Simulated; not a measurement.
# Bi2Cl3Cu2S2, PBE: a self-consistent calculation at fixed positions

Program: an electronic-structure code (development build), plane waves with its own PAW datasets. The cell is a crystal's, with a point defect. It was generated, and needn't be a real material.

## Input

Lengths are in Å, energies in eV and positions fractional. Keys for the starting density, mixing and convergence are left out.

```yaml
crystal:
  lattice:
    - [3.933839, -0.05911, -0.020379]
    - [2.06213, -6.429747, -0.053594]
    - [0.044142, -0.058368, -8.661235]
  atoms:
    - { symbol: Bi, position: [0.299304, 0.37509, 0.778222] }
    - { symbol: Bi, position: [0.736711, 0.603024, 0.252843] }
    - { symbol: Cl, position: [0.304275, 0.316595, 0.447109] }
    - { symbol: Cl, position: [0.641411, 0.682654, 0.560869] }
    - { symbol: Cl, position: [0.29941, 0.27269, 0.079892] }
    - { symbol: Cu, position: [0.030324, 0.974997, 0.502675] }
    - { symbol: Cu, position: [0.970055, 0.992085, 0.027379] }
    - { symbol: S, position: [0.030764, 0.112051, 0.763824] }
    - { symbol: S, position: [0.102222, 0.854786, 0.226874] }
kpoints:
  mp_grid: { grid: [5, 3, 2], shift: [0.0, 0.0, 0.0] }
magnetization:
  spin_polarized: false
scf:
  occupations: { method: fermi_dirac }
  lower_state_search: "off"
hamiltonian:
  pseudopotentials: { kind: paw }
  xc: pbe
basis:
  ecutwfc: 420
```

## Result

- Free energy: -43087.8748 eV per cell, -4787.5416 eV per atom (its zero depends on the PAW datasets)
- Energy extrapolated to zero smearing: -43087.8254 eV per cell
- Valence electrons: 101
- k-points at the start of the run: 16
- Spin: not polarised

Electrons near each atom are the smooth valence density's integral over a sphere (radii in Å: Bi 1.40, Cl 1.28, Cu 1.40, S 1.32). The spheres may overlap, only waves up to 11 Å⁻¹ are summed, and the values aren't ionic charges.

| Atom | Electrons |
|---|---|
| Bi 1 | 12.77 |
| Bi 2 | 12.72 |
| Cl 3 | 6.18 |
| Cl 4 | 6.18 |
| Cl 5 | 6.21 |
| Cu 6 | 18.12 |
| Cu 7 | 18.73 |
| S 8 | 5.43 |
| S 9 | 5.75 |

Long-wave Fourier components of the smooth valence density, as its integral over the cell times exp(-iG·r), in electrons:

| h k l | d, Å | Re | Im |
|---|---|---|---|
| 0 0 1 | 8.660 | -3.35 | -5.77 |
| 0 1 0 | 6.398 | 17.4 | -2.94 |
| 0 1 1 | 5.179 | 18.3 | -8.35 |
| 0 1 -1 | 5.113 | -12.4 | -7.28 |
| 0 0 2 | 4.330 | 14.1 | -7.19 |
| 1 1 0 | 3.791 | 18.0 | 2.86 |
| 1 0 0 | 3.728 | 27.9 | -7.48 |
| 0 1 2 | 3.608 | 41.3 | -7.07 |
| 0 1 -2 | 3.564 | 30.8 | 8.57 |
| 1 1 1 | 3.490 | -7.57 | 7.36 |
| 1 1 -1 | 3.455 | 8.80 | 8.45 |
| 1 0 1 | 3.431 | 14.7 | -2.64 |
| 1 0 -1 | 3.417 | -9.47 | 4.61 |
| 0 2 0 | 3.199 | 22.3 | 7.45 |

This state isn't known to be the ground state.
